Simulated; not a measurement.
# O4Fe2, LDA +U: a self-consistent calculation at fixed positions

Program: an electronic-structure code (development build), plane waves with its own PAW datasets. The cell is a known structure type with other elements put in, at an estimated volume. It was generated, and needn't be a real material.

## Input

Lengths are in Å, energies in eV and positions fractional. Keys for the starting density, mixing and convergence are left out.

```yaml
crystal:
  lattice:
    - [3.434275, 0.0, 0.0]
    - [0.0, 3.434275, 0.0]
    - [0.0, 0.0, 4.955549]
  atoms:
    - { symbol: O, position: [0.0, 0.5, 0.201], spin: 0.0 }
    - { symbol: O, position: [0.0, 0.5, 0.701], spin: 0.0 }
    - { symbol: O, position: [0.5, 0.0, 0.299], spin: 0.0 }
    - { symbol: O, position: [0.5, 0.0, 0.799], spin: 0.0 }
    - { symbol: Fe, position: [0.0, 0.0, 0.0], spin: 4.0 }
    - { symbol: Fe, position: [0.5, 0.5, 0.5], spin: 4.0 }
kpoints:
  mp_grid: { grid: [5, 5, 4], shift: [0.5, 0.5, 0.0] }
magnetization:
  spin_polarized: true
scf:
  occupations: { method: fermi_dirac }
hamiltonian:
  pseudopotentials: { kind: paw }
  xc: lda
  hubbard:
    projectors: all-electron-ortho-atomic
    sites: [{ species: Fe, l: d, u_eff: 5.27 }]
    double_counting: amf
basis:
  ecutwfc: 420
```

## Result

- Free energy: -11058.4676 eV per cell, -1843.0779 eV per atom (its zero depends on the PAW datasets)
- Energy extrapolated to zero smearing: -11058.4383 eV per cell
- Valence electrons: 56
- k-points at the start of the run: 51 (the crystal's symmetry wasn't imposed)
- Spin: collinear
- Total spin moment of the cell: about 0.2 μB

Electrons near each atom are the smooth valence density's integral over a sphere (radii in Å: O 0.95, Fe 1.40). The spheres may overlap, only waves up to 11 Å⁻¹ are summed, and the values aren't ionic charges. The spin moments are the program's own, from other spheres that don't overlap.

| Atom | Electrons | Spin moment, μB |
|---|---|---|
| O 1 | 5.52 | -0.21 |
| O 2 | 5.52 | -0.21 |
| O 3 | 5.52 | -0.21 |
| O 4 | 5.52 | -0.21 |
| Fe 5 | 15.86 | 0.49 |
| Fe 6 | 15.86 | 0.49 |

Long-wave Fourier components of the smooth valence density, as its integral over the cell times exp(-iG·r), in electrons:

| h k l | d, Å | Re | Im |
|---|---|---|---|
| 0 1 1 | 2.823 | 21.6 | 0.01 |
| 0 1 -1 | 2.823 | 21.6 | 0.01 |
| 1 0 1 | 2.823 | 21.6 | 0.01 |
| 1 0 -1 | 2.823 | 21.6 | 0.01 |
| 0 0 2 | 2.478 | 7.55 | 0.00 |
| 1 1 0 | 2.428 | 4.85 | 0.00 |
| 1 -1 0 | 2.428 | 4.83 | 0.00 |
| 0 1 2 | 2.009 | 0.00 | 6.85 |
| 0 1 -2 | 2.009 | 0.00 | -6.85 |
| 1 0 2 | 2.009 | 0.00 | -6.87 |
| 1 0 -2 | 2.009 | 0.00 | 6.87 |
| 1 1 2 | 1.734 | 22.0 | 0.00 |
| 1 1 -2 | 1.734 | 22.0 | 0.00 |
| 1 -1 2 | 1.734 | 22.0 | 0.00 |

This state isn't known to be the ground state.
